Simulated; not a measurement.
# Li2Nd2P2Se8, a composed functional: a self-consistent calculation at fixed positions

Program: an electronic-structure code (development build), plane waves with its own PAW datasets. The cell is a slab in vacuum. It was generated, and needn't be a real material.

## Input

Lengths are in Å, energies in eV and positions fractional. Keys for the starting density, mixing and convergence are left out.

```yaml
crystal:
  lattice:
    - [10.064112, 0.0, 0.0]
    - [-0.179771, 10.360319, 0.0]
    - [0.0, 0.0, 19.13580635]
  atoms:
    - { symbol: Li, position: [0.211057, 0.498758, 0.55494145] }
    - { symbol: Li, position: [0.216068, 0.989661, 0.54612451] }
    - { symbol: Nd, position: [0.716468, 0.503176, 0.55337952] }
    - { symbol: Nd, position: [0.720427, 0.998226, 0.54768862] }
    - { symbol: P, position: [0.992413, 0.753011, 0.55580654] }
    - { symbol: P, position: [0.454326, 0.235227, 0.55225502] }
    - { symbol: Se, position: [0.779479, 0.260124, 0.48422193] }
    - { symbol: Se, position: [0.647611, 0.753148, 0.45983558] }
    - { symbol: Se, position: [0.310247, 0.747835, 0.44419346] }
    - { symbol: Se, position: [0.14333, 0.240544, 0.45225874] }
    - { symbol: Se, position: [0.428286, 0.431836, 0.49008759] }
    - { symbol: Se, position: [0.018193, 0.61193, 0.49533021] }
    - { symbol: Se, position: [0.451655, 0.086907, 0.48516299] }
    - { symbol: Se, position: [0.998303, 0.939929, 0.49034266] }
kpoints:
  mp_grid: { grid: [2, 2, 1], shift: [0.5, 0.5, 0.0] }
magnetization:
  spin_polarized: false
scf:
  occupations: { method: fermi_dirac }
  lower_state_search: "off"
hamiltonian:
  pseudopotentials: { kind: paw }
  xc: { exchange: rpw86, correlation: lda }
efield:
  axis: 3
  dipole_correction: true
basis:
  ecutwfc: 420
```

## Result

- Free energy: -61233.6880 eV per cell, -4373.8349 eV per atom (its zero depends on the PAW datasets)
- Energy extrapolated to zero smearing: -61233.0673 eV per cell
- Valence electrons: 172
- k-points at the start of the run: 2
- Spin: not polarised

Electrons near each atom are the smooth valence density's integral over a sphere (radii in Å: Li 1.40, Nd 1.40, P 1.39, Se 1.40). The spheres may overlap, only waves up to 11 Å⁻¹ are summed, and the values aren't ionic charges.

| Atom | Electrons |
|---|---|
| Li 1 | 2.42 |
| Li 2 | 2.40 |
| Nd 3 | 11.43 |
| Nd 4 | 11.44 |
| P 5 | 5.14 |
| P 6 | 4.74 |
| Se 7 | 14.87 |
| Se 8 | 14.75 |
| Se 9 | 14.59 |
| Se 10 | 14.60 |
| Se 11 | 14.90 |
| Se 12 | 15.41 |
| Se 13 | 15.25 |
| Se 14 | 15.00 |

Long-wave Fourier components of the smooth valence density, as its integral over the cell times exp(-iG·r), in electrons:

| h k l | d, Å | Re | Im |
|---|---|---|---|
| 0 0 1 | 19.136 | -165 | -6.45 |
| 0 1 0 | 10.360 | 2.29 | 1.81 |
| 1 0 0 | 10.063 | -3.94 | 6.56 |
| 0 0 2 | 9.568 | 146 | 13.0 |
| 0 1 1 | 9.111 | 0.00 | -2.51 |
| 0 1 -1 | 9.111 | -4.62 | 0.31 |
| 1 0 1 | 8.906 | -6.81 | -5.40 |
| 1 0 -1 | 8.906 | 13.8 | -7.47 |
| 1 -1 0 | 7.282 | 3.60 | -7.38 |
| 1 1 0 | 7.157 | 2.31 | 11.9 |
| 0 1 2 | 7.029 | -1.71 | 1.73 |
| 0 1 -2 | 7.029 | 6.43 | -3.41 |
| 1 0 2 | 6.934 | 16.2 | 4.14 |
| 1 0 -2 | 6.934 | -20.6 | 8.07 |

This state isn't known to be the ground state.
